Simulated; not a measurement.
# Mn4F8, PBE: a self-consistent calculation at fixed positions

Program: an electronic-structure code (development build), plane waves with its own PAW datasets. The cell is strained, with displaced atoms. It was generated, and needn't be a real material.

## Input

Lengths are in Å, energies in eV and positions fractional. Keys for the starting density, mixing and convergence are left out.

```yaml
crystal:
  lattice:
    - [4.952922, -0.18837, 0.094837]
    - [-0.18837, 4.89634, 0.055157]
    - [0.128822, 0.074923, 6.562235]
  atoms:
    - { symbol: Mn, position: [0.993232, 0.974853, 0.999628] }
    - { symbol: Mn, position: [0.020334, 0.991682, 0.520286] }
    - { symbol: Mn, position: [0.472252, 0.509082, 0.266279] }
    - { symbol: Mn, position: [0.533703, 0.491457, 0.745246] }
    - { symbol: F, position: [0.230395, 0.27766, 0.947871] }
    - { symbol: F, position: [0.293557, 0.278865, 0.499672] }
    - { symbol: F, position: [0.225902, 0.77662, 0.262994] }
    - { symbol: F, position: [0.181583, 0.816874, 0.766055] }
    - { symbol: F, position: [0.67221, 0.677412, 0.983341] }
    - { symbol: F, position: [0.72735, 0.686972, 0.469534] }
    - { symbol: F, position: [0.780696, 0.197532, 0.225225] }
    - { symbol: F, position: [0.859364, 0.182942, 0.76159] }
kpoints:
  mp_grid: { grid: [4, 4, 3], shift: [0.5, 0.5, 0.0] }
magnetization:
  spin_polarized: false
scf:
  occupations: { method: fermi_dirac }
  lower_state_search: "off"
hamiltonian:
  pseudopotentials: { kind: paw }
  xc: pbe
basis:
  ecutwfc: 420
```

## Result

- Free energy: -22054.8576 eV per cell, -1837.9048 eV per atom (its zero depends on the PAW datasets)
- Energy extrapolated to zero smearing: -22054.4181 eV per cell
- Valence electrons: 116
- k-points at the start of the run: 24
- Spin: not polarised

Electrons near each atom are the smooth valence density's integral over a sphere (radii in Å: Mn 1.40, F 0.96). The spheres may overlap, only waves up to 11 Å⁻¹ are summed, and the values aren't ionic charges.

| Atom | Electrons |
|---|---|
| Mn 1 | 14.71 |
| Mn 2 | 14.54 |
| Mn 3 | 14.47 |
| Mn 4 | 14.11 |
| F 5 | 6.72 |
| F 6 | 6.73 |
| F 7 | 6.70 |
| F 8 | 6.69 |
| F 9 | 6.71 |
| F 10 | 6.69 |
| F 11 | 6.64 |
| F 12 | 6.69 |

Long-wave Fourier components of the smooth valence density, as its integral over the cell times exp(-iG·r), in electrons:

| h k l | d, Å | Re | Im |
|---|---|---|---|
| 0 0 1 | 6.557 | -0.27 | 3.42 |
| 1 0 0 | 4.939 | 4.45 | -2.02 |
| 0 1 0 | 4.885 | 0.70 | 1.94 |
| 1 0 1 | 4.023 | 1.69 | 8.92 |
| 0 1 1 | 3.965 | 5.82 | 3.42 |
| 0 1 -1 | 3.871 | -1.98 | -3.13 |
| 1 0 -1 | 3.871 | 3.69 | -3.07 |
| 1 -1 0 | 3.615 | 50.1 | -1.84 |
| 1 1 0 | 3.346 | 46.8 | -4.68 |
| 0 0 2 | 3.279 | -1.36 | 6.87 |
| 1 -1 1 | 3.180 | 2.57 | 11.3 |
| 1 -1 -1 | 3.151 | -7.22 | -1.98 |
| 1 1 1 | 3.036 | 5.79 | -0.98 |
| 1 1 -1 | 2.929 | -3.73 | -1.05 |

This state isn't known to be the ground state.
